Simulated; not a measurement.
# Yb2Au2Sb2, r2SCAN: a self-consistent calculation at fixed positions

Program: an electronic-structure code (development build), plane waves with its own PAW datasets. The cell is strained, with displaced atoms. It was generated, and needn't be a real material.

## Input

Lengths are in Å, energies in eV and positions fractional. Keys for the starting density, mixing and convergence are left out.

```yaml
crystal:
  lattice:
    - [4.574739, 0.092617, 0.045255]
    - [-2.207161, 4.013992, -0.012973]
    - [0.08127, 0.02002, 8.131538]
  atoms:
    - { symbol: Yb, position: [0.986729, 0.99581, 0.243361] }
    - { symbol: Yb, position: [0.967641, 0.992241, 0.743258] }
    - { symbol: Au, position: [0.316817, 0.651872, 0.043379] }
    - { symbol: Au, position: [0.695986, 0.358164, 0.545638] }
    - { symbol: Sb, position: [0.301532, 0.647097, 0.479397] }
    - { symbol: Sb, position: [0.665182, 0.352986, 0.983073] }
kpoints:
  mp_grid: { grid: [5, 5, 3], shift: [0.5, 0.0, 0.5] }
magnetization:
  spin_polarized: true
scf:
  occupations: { method: fermi_dirac, width: 0.0132 }
hamiltonian:
  pseudopotentials: { kind: paw }
  xc: r2scan
basis:
  ecutwfc: 500
```

## Result

- Free energy: -66941.9458 eV per cell, -11156.9910 eV per atom (its zero depends on the PAW datasets)
- Energy extrapolated to zero smearing: -66941.9458 eV per cell
- Valence electrons: 116
- k-points at the start of the run: 38
- Spin: collinear, with every site's spin moment under 0.01 μB

Electrons near each atom are the smooth valence density's integral over a sphere (radii in Å: Yb 1.40, Au 1.40, Sb 1.40). The spheres may overlap, only waves up to 11 Å⁻¹ are summed, and the values aren't ionic charges.

| Atom | Electrons |
|---|---|
| Yb 1 | 22.00 |
| Yb 2 | 22.00 |
| Au 3 | 17.99 |
| Au 4 | 18.00 |
| Sb 5 | 13.28 |
| Sb 6 | 13.27 |

Long-wave Fourier components of the smooth valence density, as the integral over the cell of the density times exp(-iG·r), in electrons:

| h k l | d, Å | Re | Im |
|---|---|---|---|
| 0 0 1 | 8.130 | 0.09 | -0.08 |
| 0 0 2 | 4.065 | 7.85 | -13.5 |
| 0 1 0 | 4.058 | 7.27 | 1.99 |
| 1 0 0 | 4.053 | 17.8 | 4.92 |
| 1 -1 0 | 3.917 | 12.3 | 3.03 |
| 1 0 1 | 3.656 | -14.4 | -6.10 |
| 0 1 1 | 3.637 | 8.11 | 4.31 |
| 0 1 -1 | 3.625 | -6.92 | 4.66 |
| 1 0 -1 | 3.599 | 8.39 | -5.60 |
| 1 -1 1 | 3.549 | 8.67 | 4.33 |
| 1 -1 -1 | 3.508 | -4.64 | 4.34 |
| 1 0 2 | 2.899 | -44.5 | -5.01 |
| 0 1 2 | 2.878 | -53.7 | 1.31 |
| 0 1 -2 | 2.866 | -53.2 | -2.83 |

This state isn't known to be the ground state.
